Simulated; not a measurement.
# Cu2Sc2O4, r2SCAN: a self-consistent calculation at fixed positions

Program: an electronic-structure code (development build), plane waves with its own PAW datasets. The cell matches entry 4000157 of the Crystallography Open Database, at 0.966 times its volume per atom.

## Input

Lengths are in Å, energies in eV and positions fractional. Keys for the starting density, mixing and convergence are left out.

```yaml
crystal:
  lattice:
    - [3.17958245, 0.0, 0.0]
    - [-1.58979122, 2.75360164, 0.0]
    - [0.0, 0.0, 11.27875389]
  atoms:
    - { symbol: Cu, position: [0.3333, 0.6667, 0.25] }
    - { symbol: Cu, position: [0.6666, 0.3333, 0.75] }
    - { symbol: Sc, position: [0.0, 0.0, 0.0] }
    - { symbol: Sc, position: [0.0, 0.0, 0.5] }
    - { symbol: O, position: [0.3333, 0.6667, 0.08941] }
    - { symbol: O, position: [0.6666, 0.3333, 0.58941] }
    - { symbol: O, position: [0.3333, 0.6667, 0.41059] }
    - { symbol: O, position: [0.6667, 0.3334, 0.91059] }
kpoints:
  mp_grid: { grid: [6, 6, 2], shift: [0.0, 0.0, 0.5] }
magnetization:
  spin_polarized: false
scf:
  occupations: { method: fermi_dirac }
hamiltonian:
  pseudopotentials: { kind: paw }
  xc: r2scan
basis:
  ecutwfc: 500
```

## Result

- Free energy: -19828.3213 eV per cell, -2478.5402 eV per atom (its zero depends on the PAW datasets)
- Energy extrapolated to zero smearing: -19828.3213 eV per cell
- Valence electrons: 84
- k-points at the start of the run: 36
- Spin: not polarised

Electrons near each atom are the smooth valence density's integral over a sphere (radii in Å: Cu 1.40, Sc 1.40, O 0.95). The spheres may overlap, only waves up to 11 Å⁻¹ are summed, and the values aren't ionic charges.

| Atom | Electrons |
|---|---|
| Cu 1 | 19.15 |
| Cu 2 | 19.15 |
| Sc 3 | 10.06 |
| Sc 4 | 10.06 |
| O 5 | 5.84 |
| O 6 | 5.84 |
| O 7 | 5.84 |
| O 8 | 5.84 |

Long-wave Fourier components of the smooth valence density, as its integral over the cell times exp(-iG·r), in electrons:

| h k l | d, Å | Re | Im |
|---|---|---|---|
| 0 0 2 | 5.639 | -7.12 | 0.00 |
| 0 0 4 | 2.820 | 29.5 | 0.00 |
| 0 1 0 | 2.754 | -10.9 | 0.00 |
| 1 0 0 | 2.754 | -10.9 | -0.01 |
| 1 -1 0 | 2.754 | -10.9 | -0.01 |
| 0 1 1 | 2.675 | 31.5 | 0.00 |
| 0 1 -1 | 2.675 | -31.5 | 0.00 |
| 1 0 1 | 2.675 | -31.5 | -0.01 |
| 1 0 -1 | 2.675 | 31.5 | 0.01 |
| 1 -1 1 | 2.675 | 31.5 | 0.01 |
| 1 -1 -1 | 2.675 | -31.5 | -0.01 |
| 0 1 2 | 2.474 | 20.3 | 0.00 |
| 0 1 -2 | 2.474 | 20.3 | 0.00 |
| 1 0 2 | 2.474 | 20.3 | 0.01 |

This state isn't known to be the ground state.
